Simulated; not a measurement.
# In2Sb4S8Br2, a composed functional: a self-consistent calculation at fixed positions

Program: an electronic-structure code (development build), plane waves with its own PAW datasets. The cell is a known structure type with other elements put in, at an estimated volume, with no exact symmetry. It was generated, and needn't be a real material.

## Input

Lengths are in Å, energies in eV and positions fractional. Keys for the starting density, mixing and convergence are left out.

```yaml
crystal:
  lattice:
    - [0.02064594, 3.83573618, 0.02940978]
    - [9.99350729, -1.86400539, -0.06118619]
    - [-4.31821764, 1.81684833, -10.12447782]
  atoms:
    - { symbol: In, position: [0.340967, 0.102209, 0.433429] }
    - { symbol: In, position: [0.674988, 0.898061, 0.566727] }
    - { symbol: Sb, position: [0.038694, 0.310481, 0.213687] }
    - { symbol: Sb, position: [0.977907, 0.698669, 0.7835] }
    - { symbol: Sb, position: [0.700138, 0.324775, 0.907166] }
    - { symbol: Sb, position: [0.28587, 0.683016, 0.088956] }
    - { symbol: S, position: [0.207739, 0.08371, 0.653801] }
    - { symbol: S, position: [0.784359, 0.921819, 0.344003] }
    - { symbol: S, position: [0.299086, 0.503884, 0.874975] }
    - { symbol: S, position: [0.679051, 0.486034, 0.127321] }
    - { symbol: S, position: [0.104896, 0.173475, 0.975292] }
    - { symbol: S, position: [0.912807, 0.820766, 0.019072] }
    - { symbol: S, position: [0.456259, 0.132382, 0.210793] }
    - { symbol: S, position: [0.528587, 0.862532, 0.781426] }
    - { symbol: Br, position: [0.909567, 0.330195, 0.526592] }
    - { symbol: Br, position: [0.114403, 0.669294, 0.466551] }
kpoints:
  mp_grid: { grid: [5, 2, 2], shift: [0.5, 0.0, 0.0] }
magnetization:
  spin_polarized: false
scf:
  occupations: { method: fermi_dirac }
  lower_state_search: "off"
hamiltonian:
  pseudopotentials: { kind: paw }
  xc: { exchange: { slater: 0.72, pbe: 0.28 }, correlation: pbe }
basis:
  ecutwfc: 420
```

## Result

- Free energy: -48576.0150 eV per cell, -3036.0009 eV per atom (its zero depends on the PAW datasets)
- Energy extrapolated to zero smearing: -48576.0148 eV per cell
- Valence electrons: 148
- k-points at the start of the run: 12
- Spin: not polarised

Electrons near each atom are the smooth valence density's integral over a sphere (radii in Å: In 1.40, Sb 1.40, S 1.32, Br 1.40). The spheres may overlap, only waves up to 11 Å⁻¹ are summed, and the values aren't ionic charges.

| Atom | Electrons |
|---|---|
| In 1 | 11.48 |
| In 2 | 11.46 |
| Sb 3 | 12.96 |
| Sb 4 | 13.04 |
| Sb 5 | 13.04 |
| Sb 6 | 13.03 |
| S 7 | 5.26 |
| S 8 | 5.26 |
| S 9 | 5.34 |
| S 10 | 5.32 |
| S 11 | 5.22 |
| S 12 | 5.29 |
| S 13 | 5.21 |
| S 14 | 5.29 |
| Br 15 | 6.01 |
| Br 16 | 6.00 |

Long-wave Fourier components of the smooth valence density, as its integral over the cell times exp(-iG·r), in electrons:

| h k l | d, Å | Re | Im |
|---|---|---|---|
| 0 0 1 | 10.158 | 9.80 | 0.21 |
| 0 1 0 | 9.219 | 2.42 | 0.17 |
| 0 1 -1 | 8.715 | -11.9 | -0.22 |
| 0 1 1 | 5.798 | -43.8 | 0.39 |
| 0 1 -2 | 5.428 | -5.38 | 0.46 |
| 0 0 2 | 5.079 | 8.88 | 0.13 |
| 0 2 -1 | 4.989 | -13.2 | 1.95 |
| 0 2 0 | 4.609 | -24.6 | 1.78 |
| 0 2 -2 | 4.358 | 3.59 | -1.48 |
| 0 1 2 | 3.860 | 15.3 | -0.44 |
| 1 0 0 | 3.759 | 10.3 | -2.10 |
| 1 -1 1 | 3.732 | 7.98 | -1.37 |
| 0 2 1 | 3.692 | -20.3 | -0.02 |
| 0 1 -3 | 3.673 | -18.5 | 2.10 |

This state isn't known to be the ground state.
